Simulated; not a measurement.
# TiTe2, a composed functional: a self-consistent calculation at fixed positions

Program: an electronic-structure code (development build), plane waves with its own PAW datasets. The cell is strained, with displaced atoms. It was generated, and needn't be a real material.

## Input

Lengths are in Å, energies in eV and positions fractional. Keys for the starting density, mixing and convergence are left out.

```yaml
crystal:
  lattice:
    - [3.814333, -0.014964, -0.003394]
    - [-1.920125, 3.316507, 0.003443]
    - [-0.005839, 0.00347, 6.51401]
  atoms:
    - { symbol: Ti, position: [0.994528, 0.999785, 0.998721] }
    - { symbol: Te, position: [0.662473, 0.327273, 0.265563] }
    - { symbol: Te, position: [0.34001, 0.66609, 0.738242] }
kpoints:
  mp_grid: { grid: [3, 3, 2], shift: [0, 0, 0] }
magnetization:
  spin_polarized: false
scf:
  occupations: { method: fermi_dirac, width: 0.0797 }
hamiltonian:
  pseudopotentials: { kind: paw }
  xc: { exchange: pbe, correlation: pbe, exx: { coeff: 0.226 } }
basis:
  ecutwfc: 420
```

## Result

The hybrid ran on the mesh above. Its free energy and density were then corrected to a 6×5×3 mesh, by adding the change that a PBE run showed between the two meshes.

- Free energy: -16467.7983 eV per cell, -5489.2661 eV per atom (its zero depends on the PAW datasets)
- Valence electrons: 44
- k-points at the start of the run: 10
- Spin: not polarised

Electrons near each atom are the smooth valence density's integral over a sphere (radii in Å: Ti 1.40, Te 1.40). The spheres may overlap, only waves up to 11 Å⁻¹ are summed, and the values aren't ionic charges.

| Atom | Electrons |
|---|---|
| Ti 1 | 10.71 |
| Te 2 | 14.15 |
| Te 3 | 14.16 |

Long-wave Fourier components of the smooth valence density, as its integral over the cell times exp(-iG·r), in electrons:

| h k l | d, Å | Re | Im |
|---|---|---|---|
| 0 0 1 | 6.514 | 8.08 | 0.11 |
| 1 -1 0 | 3.316 | -2.15 | 0.55 |
| 0 1 0 | 3.309 | -2.14 | -0.20 |
| 1 0 0 | 3.293 | -3.06 | 0.35 |
| 0 0 2 | 3.257 | -12.2 | 0.60 |
| 1 -1 -1 | 2.958 | 24.0 | -0.10 |
| 1 -1 1 | 2.953 | -8.30 | 0.93 |
| 0 1 1 | 2.951 | -8.30 | -0.07 |
| 0 1 -1 | 2.949 | 23.9 | 0.51 |
| 1 0 -1 | 2.940 | -7.78 | 0.12 |
| 1 0 1 | 2.938 | 23.5 | -0.03 |
| 1 -1 -2 | 2.326 | 10.4 | 0.06 |
| 0 1 2 | 2.322 | 14.7 | 0.06 |
| 1 -1 2 | 2.321 | 14.6 | -0.20 |

This state isn't known to be the ground state.
